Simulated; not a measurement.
# Ag4Ge4Ca2, PBE: a self-consistent calculation at fixed positions

Program: an electronic-structure code (development build), plane waves with its own PAW datasets. The cell is strained, with displaced atoms. It was generated, and needn't be a real material.

## Input

Lengths are in Å, energies in eV and positions fractional. Keys for the starting density, mixing and convergence are left out.

```yaml
crystal:
  lattice:
    - [-2.195523, 2.160501, 5.367575]
    - [4.335004, -0.006462, -0.019642]
    - [-0.012924, 8.554167, 0.029678]
  atoms:
    - { symbol: Ag, position: [0.549769, 0.306526, 0.632541] }
    - { symbol: Ag, position: [0.475798, 0.253063, 0.163889] }
    - { symbol: Ag, position: [0.577697, 0.819389, 0.85252] }
    - { symbol: Ag, position: [0.503219, 0.756684, 0.359069] }
    - { symbol: Ge, position: [0.796243, 0.379136, 0.283491] }
    - { symbol: Ge, position: [0.783115, 0.353637, 0.788014] }
    - { symbol: Ge, position: [0.239785, 0.605846, 0.146963] }
    - { symbol: Ge, position: [0.203746, 0.600864, 0.695598] }
    - { symbol: Ca, position: [0.987467, 0.070627, 0.999325] }
    - { symbol: Ca, position: [0.027606, 0.040826, 0.495997] }
kpoints:
  mp_grid: { grid: [4, 5, 3], shift: [0.5, 0.0, 0.0] }
magnetization:
  spin_polarized: false
scf:
  occupations: { method: fermi_dirac }
  lower_state_search: "off"
hamiltonian:
  pseudopotentials: { kind: paw }
  xc: pbe
basis:
  ecutwfc: 420
```

## Result

- Free energy: -51176.3679 eV per cell, -5117.6368 eV per atom (its zero depends on the PAW datasets)
- Energy extrapolated to zero smearing: -51176.3155 eV per cell
- Valence electrons: 152
- k-points at the start of the run: 30
- Spin: not polarised

Electrons near each atom are the smooth valence density's integral over a sphere (radii in Å: Ag 1.40, Ge 1.40, Ca 1.40). The spheres may overlap, only waves up to 11 Å⁻¹ are summed, and the values aren't ionic charges.

| Atom | Electrons |
|---|---|
| Ag 1 | 18.23 |
| Ag 2 | 18.29 |
| Ag 3 | 18.40 |
| Ag 4 | 18.16 |
| Ge 5 | 13.16 |
| Ge 6 | 13.71 |
| Ge 7 | 13.14 |
| Ge 8 | 13.05 |
| Ca 9 | 8.48 |
| Ca 10 | 8.43 |

Long-wave Fourier components of the smooth valence density, as its integral over the cell times exp(-iG·r), in electrons:

| h k l | d, Å | Re | Im |
|---|---|---|---|
| 0 0 1 | 7.924 | 0.49 | -0.02 |
| 1 0 1 | 5.497 | -7.65 | 3.77 |
| 1 0 0 | 5.350 | -37.0 | 9.67 |
| 1 -1 0 | 4.030 | -19.7 | 9.01 |
| 0 1 0 | 4.005 | -18.3 | -8.28 |
| 1 0 2 | 3.981 | -10.3 | -10.2 |
| 0 0 2 | 3.962 | -33.5 | -6.75 |
| 1 0 -1 | 3.817 | 12.2 | -5.77 |
| 1 -1 1 | 3.817 | -3.52 | 3.74 |
| 0 1 1 | 3.797 | 2.70 | 1.28 |
| 1 -1 -1 | 3.403 | 1.13 | 10.5 |
| 0 1 -1 | 3.386 | 4.99 | -0.05 |
| 1 -1 2 | 3.049 | -1.31 | 7.84 |
| 0 1 2 | 3.040 | -1.57 | 21.8 |

This state isn't known to be the ground state.
